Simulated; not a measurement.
# La4Bi4C, r2SCAN: a self-consistent calculation at fixed positions

Program: an electronic-structure code (development build), plane waves with its own PAW datasets. The cell is a crystal's, with a point defect. It was generated, and needn't be a real material.

## Input

Lengths are in Å, energies in eV and positions fractional. Keys for the starting density, mixing and convergence are left out.

```yaml
crystal:
  lattice:
    - [-3.364521, -0.037105, 3.395679]
    - [3.284575, -6.873099, 3.389944]
    - [3.310031, 6.824344, 3.266979]
  atoms:
    - { symbol: La, position: [0.003636, 0.994921, 0.001681] }
    - { symbol: La, position: [0.999803, 0.503181, 0.500239] }
    - { symbol: La, position: [0.508068, 0.993943, 0.500293] }
    - { symbol: La, position: [0.506627, 0.498278, 0.998706] }
    - { symbol: Bi, position: [0.013968, 0.249113, 0.748893] }
    - { symbol: Bi, position: [0.012571, 0.741604, 0.246307] }
    - { symbol: Bi, position: [0.500447, 0.248491, 0.245841] }
    - { symbol: Bi, position: [0.509602, 0.752396, 0.750989] }
    - { symbol: C, position: [0.563414, 0.88679, 0.154825] }
kpoints:
  mp_grid: { grid: [4, 3, 3], shift: [0.5, 0.0, 0.0] }
magnetization:
  spin_polarized: false
scf:
  occupations: { method: fermi_dirac }
  lower_state_search: "off"
hamiltonian:
  pseudopotentials: { kind: paw }
  xc: r2scan
basis:
  ecutwfc: 500
```

## Result

- Free energy: -74960.6885 eV per cell, -8328.9654 eV per atom (its zero depends on the PAW datasets)
- Energy extrapolated to zero smearing: -74960.6114 eV per cell
- Valence electrons: 108
- k-points at the start of the run: 18
- Spin: not polarised

Electrons near each atom are the smooth valence density's integral over a sphere (radii in Å: La 1.40, Bi 1.40, C 1.06). The spheres may overlap, only waves up to 11 Å⁻¹ are summed, and the values aren't ionic charges.

| Atom | Electrons |
|---|---|
| La 1 | 8.13 |
| La 2 | 8.10 |
| La 3 | 8.14 |
| La 4 | 8.11 |
| Bi 5 | 13.04 |
| Bi 6 | 12.98 |
| Bi 7 | 12.99 |
| Bi 8 | 13.02 |
| C 9 | 3.30 |

Long-wave Fourier components of the smooth valence density, as its integral over the cell times exp(-iG·r), in electrons:

| h k l | d, Å | Re | Im |
|---|---|---|---|
| 0 1 0 | 7.770 | 2.53 | 3.10 |
| 0 0 1 | 7.697 | 2.74 | -2.99 |
| 0 1 -1 | 6.848 | -0.44 | 2.77 |
| 1 0 0 | 4.780 | -3.12 | 0.62 |
| 0 1 1 | 4.685 | 3.14 | -0.42 |
| 0 2 -1 | 4.120 | -1.26 | 2.48 |
| 1 1 0 | 4.101 | -4.38 | -0.91 |
| 0 1 -2 | 4.088 | -2.09 | 2.15 |
| 1 0 -1 | 4.062 | -2.14 | -1.81 |
| 1 0 1 | 4.059 | -1.17 | 2.73 |
| 1 -1 0 | 4.042 | -1.37 | 2.61 |
| 1 1 -1 | 3.948 | -18.5 | -0.78 |
| 1 -1 1 | 3.891 | -16.1 | 3.93 |
| 0 2 0 | 3.885 | -17.2 | 2.57 |

This state isn't known to be the ground state.
